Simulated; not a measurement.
# EuSi2H2, a composed functional: a self-consistent calculation at fixed positions

Program: an electronic-structure code (development build), plane waves with its own PAW datasets. The cell is a known structure type with other elements put in, at an estimated volume. It was generated, and needn't be a real material.

## Input

Lengths are in Å, energies in eV and positions fractional. Keys for the starting density, mixing and convergence are left out.

```yaml
crystal:
  lattice:
    - [1.95093851, 3.37912166, 0.0]
    - [-1.95093851, 3.37912166, 0.0]
    - [0.0, 0.0, 6.77438893]
  atoms:
    - { symbol: Eu, position: [0.0, 0.0, 0.0], spin: 7.0 }
    - { symbol: Si, position: [0.33333, 0.33334, 0.2617] }
    - { symbol: Si, position: [0.66667, 0.66666, 0.7383] }
    - { symbol: H, position: [0.33333, 0.33334, 0.6298] }
    - { symbol: H, position: [0.66667, 0.66666, 0.3702] }
kpoints:
  mp_grid: { grid: [3, 3, 2], shift: [0, 0, 0] }
magnetization:
  spin_polarized: true
scf:
  occupations: { method: fermi_dirac }
hamiltonian:
  pseudopotentials: { kind: paw }
  xc:
    exchange: pbe
    correlation: pbe
    exx: { coeff: 0.142, omega: 0.208 }
basis:
  ecutwfc: 420
```

## Result

The hybrid ran on the mesh above. Its free energy and density were then corrected to a 5×5×3 mesh, by adding the change that a PBE run showed between the two meshes.

- Free energy: -10066.5030 eV per cell, -2013.3006 eV per atom (its zero depends on the PAW datasets)
- Valence electrons: 27
- k-points at the start of the run: 6
- Spin: collinear
- Total spin moment of the cell: about 8.1 μB

Electrons near each atom are the smooth valence density's integral over a sphere (radii in Å: Eu 1.40, Si 1.40, H 0.66). The spheres may overlap, only waves up to 11 Å⁻¹ are summed, and the values aren't ionic charges. The spin moments are the program's own, from other spheres that don't overlap.

| Atom | Electrons | Spin moment, μB |
|---|---|---|
| Eu 1 | 15.01 | 6.97 |
| Si 2 | 2.93 | 0.31 |
| Si 3 | 2.93 | 0.31 |
| H 4 | 0.47 | -0.04 |
| H 5 | 0.47 | -0.04 |

Long-wave Fourier components of the smooth valence density, as its integral over the cell times exp(-iG·r), in electrons:

| h k l | d, Å | Re | Im |
|---|---|---|---|
| 0 0 1 | 6.774 | 13.1 | 0.00 |
| 0 0 2 | 3.387 | 7.96 | 0.00 |
| 1 1 0 | 3.379 | 8.66 | 0.00 |
| 0 1 0 | 3.379 | 8.66 | 0.00 |
| 1 0 0 | 3.379 | 8.66 | 0.00 |
| 1 1 1 | 3.024 | 11.2 | 0.00 |
| 1 1 -1 | 3.024 | 9.24 | 0.00 |
| 0 1 1 | 3.024 | 9.24 | 0.00 |
| 0 1 -1 | 3.024 | 11.2 | 0.00 |
| 1 0 1 | 3.024 | 9.24 | 0.00 |
| 1 0 -1 | 3.024 | 11.2 | 0.00 |
| 0 1 2 | 2.392 | 7.26 | 0.00 |
| 0 1 -2 | 2.392 | 9.04 | 0.00 |
| 1 0 2 | 2.392 | 7.26 | 0.00 |

This state isn't known to be the ground state.
